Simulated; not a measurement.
# Tb3Pt3Tl3, PBE: a self-consistent calculation at fixed positions

Program: an electronic-structure code (development build), plane waves with its own PAW datasets. The cell is disordered. It was generated, and needn't be a real material.

## Input

Lengths are in Å, energies in eV and positions fractional. Keys for the starting density, mixing and convergence are left out.

```yaml
crystal:
  lattice:
    - [5.836586, -0.724158, 0.272787]
    - [-0.286364, 6.497313, -0.320779]
    - [-0.143794, -0.685113, 5.575788]
  atoms:
    - { symbol: Tb, position: [0.948626, 0.966505, 0.493962] }
    - { symbol: Tb, position: [0.852049, 0.509514, 0.682539] }
    - { symbol: Tb, position: [0.485699, 0.139491, 0.357443] }
    - { symbol: Pt, position: [0.589933, 0.079017, 0.843623] }
    - { symbol: Tl, position: [0.259511, 0.306929, 0.812857] }
    - { symbol: Tl, position: [0.634748, 0.629767, 0.161837] }
    - { symbol: Tl, position: [0.295978, 0.737982, 0.918467] }
    - { symbol: Pt, position: [0.092687, 0.334595, 0.253277] }
    - { symbol: Pt, position: [0.951411, 0.957013, 0.992231] }
kpoints:
  mp_grid: { grid: [3, 3, 3], shift: [0.5, 0.0, 0.0] }
magnetization:
  spin_polarized: false
scf:
  occupations: { method: fermi_dirac }
  lower_state_search: "off"
hamiltonian:
  pseudopotentials: { kind: paw }
  xc: pbe
basis:
  ecutwfc: 420
```

## Result

- Free energy: -101719.1513 eV per cell, -11302.1279 eV per atom (its zero depends on the PAW datasets)
- Energy extrapolated to zero smearing: -101717.9291 eV per cell
- Valence electrons: 150
- k-points at the start of the run: 14
- Spin: not polarised

Electrons near each atom are the smooth valence density's integral over a sphere (radii in Å: Tb 1.40, Pt 1.40, Tl 1.40). The spheres may overlap, only waves up to 11 Å⁻¹ are summed, and the values aren't ionic charges.

| Atom | Electrons |
|---|---|
| Tb 1 | 17.07 |
| Tb 2 | 16.97 |
| Tb 3 | 16.97 |
| Pt 4 | 17.10 |
| Tl 5 | 11.63 |
| Tl 6 | 11.44 |
| Tl 7 | 11.56 |
| Pt 8 | 16.98 |
| Pt 9 | 17.15 |

Long-wave Fourier components of the smooth valence density, as its integral over the cell times exp(-iG·r), in electrons:

| h k l | d, Å | Re | Im |
|---|---|---|---|
| 0 1 0 | 6.329 | 19.3 | -16.7 |
| 1 0 0 | 5.803 | 12.9 | 8.16 |
| 0 0 1 | 5.538 | 9.91 | 5.60 |
| 1 -1 0 | 4.679 | 8.89 | -1.10 |
| 0 1 -1 | 4.560 | 8.09 | 13.5 |
| 1 0 1 | 4.021 | -13.8 | -6.18 |
| 1 0 -1 | 3.992 | -0.61 | -8.47 |
| 1 1 0 | 3.964 | -14.4 | 12.3 |
| 0 1 1 | 3.862 | -5.42 | 10.6 |
| 1 -1 1 | 3.825 | 10.8 | -1.78 |
| 1 1 -1 | 3.386 | 15.8 | -3.13 |
| 1 -1 -1 | 3.367 | -8.51 | 27.5 |
| 0 2 0 | 3.165 | 18.1 | -5.81 |
| 1 1 1 | 3.082 | 1.73 | 3.13 |

This state isn't known to be the ground state.
